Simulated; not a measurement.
# P2O9Cu6, r2SCAN: a self-consistent calculation at fixed positions

Program: an electronic-structure code (development build), plane waves with its own PAW datasets. The system is an isolated atom, molecule or cluster in a periodic box.

## Input

Lengths are in Å, energies in eV and positions fractional. Keys for the starting density, mixing and convergence are left out.

```yaml
crystal:
  lattice:
    - [14.174247, 0.0, 0.0]
    - [0.0, 14.049087, 0.0]
    - [0.0, 0.0, 13.008167]
  atoms:
    - { symbol: P, position: [0.484666316, 0.289623692, 0.593864081] }
    - { symbol: O, position: [0.31946419, 0.488677338, 0.638594654] }
    - { symbol: O, position: [0.287066276, 0.420291993, 0.476447867] }
    - { symbol: O, position: [0.576682141, 0.35939996, 0.312799519] }
    - { symbol: Cu, position: [0.360719192, 0.414068555, 0.362174035], spin: 1 }
    - { symbol: O, position: [0.64698238, 0.507510485, 0.68343662] }
    - { symbol: Cu, position: [0.419007691, 0.554171266, 0.687200481], spin: 1 }
    - { symbol: O, position: [0.613156353, 0.471696604, 0.476990334] }
    - { symbol: Cu, position: [0.680173, 0.410354851, 0.368831393], spin: 1 }
    - { symbol: Cu, position: [0.712933724, 0.503414585, 0.56278117], spin: 1 }
    - { symbol: P, position: [0.518757991, 0.470241109, 0.50257441] }
    - { symbol: O, position: [0.503207969, 0.376657651, 0.553254528] }
    - { symbol: O, position: [0.493367372, 0.543253908, 0.575583601] }
    - { symbol: O, position: [0.458935169, 0.477067866, 0.411485331] }
    - { symbol: O, position: [0.566307359, 0.653524766, 0.406325652] }
    - { symbol: Cu, position: [0.461432049, 0.61960748, 0.31913431], spin: 1 }
    - { symbol: Cu, position: [0.495215761, 0.710376308, 0.512454624], spin: 1 }
kpoints:
  mp_grid: { grid: [1, 1, 1], shift: [0.0, 0.0, 0.0] }
magnetization:
  spin_polarized: true
scf:
  occupations: { method: fermi_dirac, width: 0.0732 }
hamiltonian:
  pseudopotentials: { kind: paw }
  xc: r2scan
basis:
  ecutwfc: 500
```

## Result

- Free energy: -46389.1623 eV per cell, -2728.7743 eV per atom (its zero depends on the PAW datasets)
- Energy extrapolated to zero smearing: -46389.0767 eV per cell
- Valence electrons: 178
- k-points at the start of the run: 1
- Spin: collinear
- Total spin moment of the cell: about 4.0 μB

Electrons near each atom are the smooth valence density's integral over a sphere (radii in Å: P 1.39, O 0.95, Cu 1.40). The spheres may overlap, only waves up to 11 Å⁻¹ are summed, and the values aren't ionic charges. The spin moments are the program's own, from other spheres that don't overlap.

| Atom | Electrons | Spin moment, μB |
|---|---|---|
| P 1 | 6.31 | -0.12 |
| O 2 | 5.36 | 0.86 |
| O 3 | 5.35 | 0.88 |
| O 4 | 5.41 | 0.74 |
| Cu 5 | 18.93 | 0.37 |
| O 6 | 5.39 | 0.79 |
| Cu 7 | 18.89 | 0.37 |
| O 8 | 6.19 | 0.04 |
| Cu 9 | 18.79 | 0.25 |
| Cu 10 | 18.79 | 0.23 |
| P 11 | 11.93 | 0.00 |
| O 12 | 6.39 | -0.12 |
| O 13 | 6.08 | 0.07 |
| O 14 | 6.07 | 0.07 |
| O 15 | 5.49 | 0.24 |
| Cu 16 | 18.19 | 0.12 |
| Cu 17 | 18.24 | 0.10 |

Long-wave Fourier components of the smooth valence density, as its integral over the cell times exp(-iG·r), in electrons:

| h k l | d, Å | Re | Im |
|---|---|---|---|
| 1 0 0 | 14.174 | -127 | 7.79 |
| 0 1 0 | 14.049 | -138 | 5.14 |
| 0 0 1 | 13.008 | -125 | -15.2 |
| 1 1 0 | 9.978 | 97.2 | -23.5 |
| 1 -1 0 | 9.978 | 87.9 | 7.57 |
| 1 0 1 | 9.584 | 89.6 | 1.65 |
| 1 0 -1 | 9.584 | 85.7 | -23.5 |
| 0 1 1 | 9.545 | 85.4 | 3.59 |
| 0 1 -1 | 9.545 | 104 | -11.1 |
| 1 1 1 | 7.917 | -59.8 | 13.2 |
| 1 1 -1 | 7.917 | -62.7 | 31.8 |
| 1 -1 1 | 7.917 | -63.0 | -5.31 |
| 1 -1 -1 | 7.917 | -58.4 | 4.43 |
| 2 0 0 | 7.087 | 34.1 | 9.18 |

This state isn't known to be the ground state.
